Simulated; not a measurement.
# AlAg, a composed functional: a self-consistent calculation at fixed positions

Program: an electronic-structure code (development build), plane waves with its own PAW datasets. The cell is a known structure type with other elements put in, then strained and with its atoms displaced. It was generated, and needn't be a real material.

## Input

Lengths are in Å, energies in eV and positions fractional. Keys for the starting density, mixing and convergence are left out.

```yaml
crystal:
  lattice:
    - [1.619016, 2.874111, -0.022132]
    - [-1.602888, 2.864799, -0.054097]
    - [0.032806, -0.045169, 3.408173]
  atoms:
    - { symbol: Al, position: [0.248702, 0.405374, 0.5182] }
    - { symbol: Ag, position: [0.997874, 0.98894, 0.019424] }
kpoints:
  mp_grid: { grid: [6, 6, 5], shift: [0.5, 0.0, 0.0] }
magnetization:
  spin_polarized: false
scf:
  occupations: { method: methfessel_paxton, width: 0.2083 }
  lower_state_search: "off"
hamiltonian:
  pseudopotentials: { kind: paw }
  xc: { exchange: { slater: 0.44, rpw86: 0.56 }, correlation: pbesol }
basis:
  ecutwfc: 420
```

## Result

- Free energy: -8071.9404 eV per cell, -4035.9702 eV per atom (its zero depends on the PAW datasets)
- Energy extrapolated to zero smearing: -8071.9402 eV per cell
- Valence electrons: 22
- k-points at the start of the run: 90
- Spin: not polarised

Electrons near each atom are the smooth valence density's integral over a sphere (radii in Å: Al 1.40, Ag 1.40). The spheres may overlap, only waves up to 11 Å⁻¹ are summed, and the values aren't ionic charges.

| Atom | Electrons |
|---|---|
| Al 1 | 2.44 |
| Ag 2 | 18.43 |

Long-wave Fourier components of the smooth valence density, as its integral over the cell times exp(-iG·r), in electrons:

| h k l | d, Å | Re | Im |
|---|---|---|---|
| 0 0 1 | 3.407 | 12.8 | -1.58 |
| 1 1 0 | 2.869 | 11.9 | 1.35 |
| 1 0 0 | 2.816 | 12.0 | -0.23 |
| 0 1 0 | 2.802 | 11.6 | 0.68 |
| 1 1 -1 | 2.224 | 9.22 | 1.95 |
| 0 1 -1 | 2.197 | 9.10 | 1.75 |
| 1 0 1 | 2.175 | 9.13 | -1.06 |
| 1 0 -1 | 2.166 | 9.06 | 1.16 |
| 1 1 1 | 2.166 | 9.10 | -0.29 |
| 0 1 1 | 2.133 | 8.88 | -0.50 |
| 0 0 2 | 1.703 | 6.07 | -1.52 |
| 2 1 0 | 1.649 | 5.96 | 0.53 |
| 1 2 0 | 1.640 | 5.81 | 0.96 |
| 1 -1 0 | 1.611 | 5.72 | -0.42 |

This state isn't known to be the ground state.
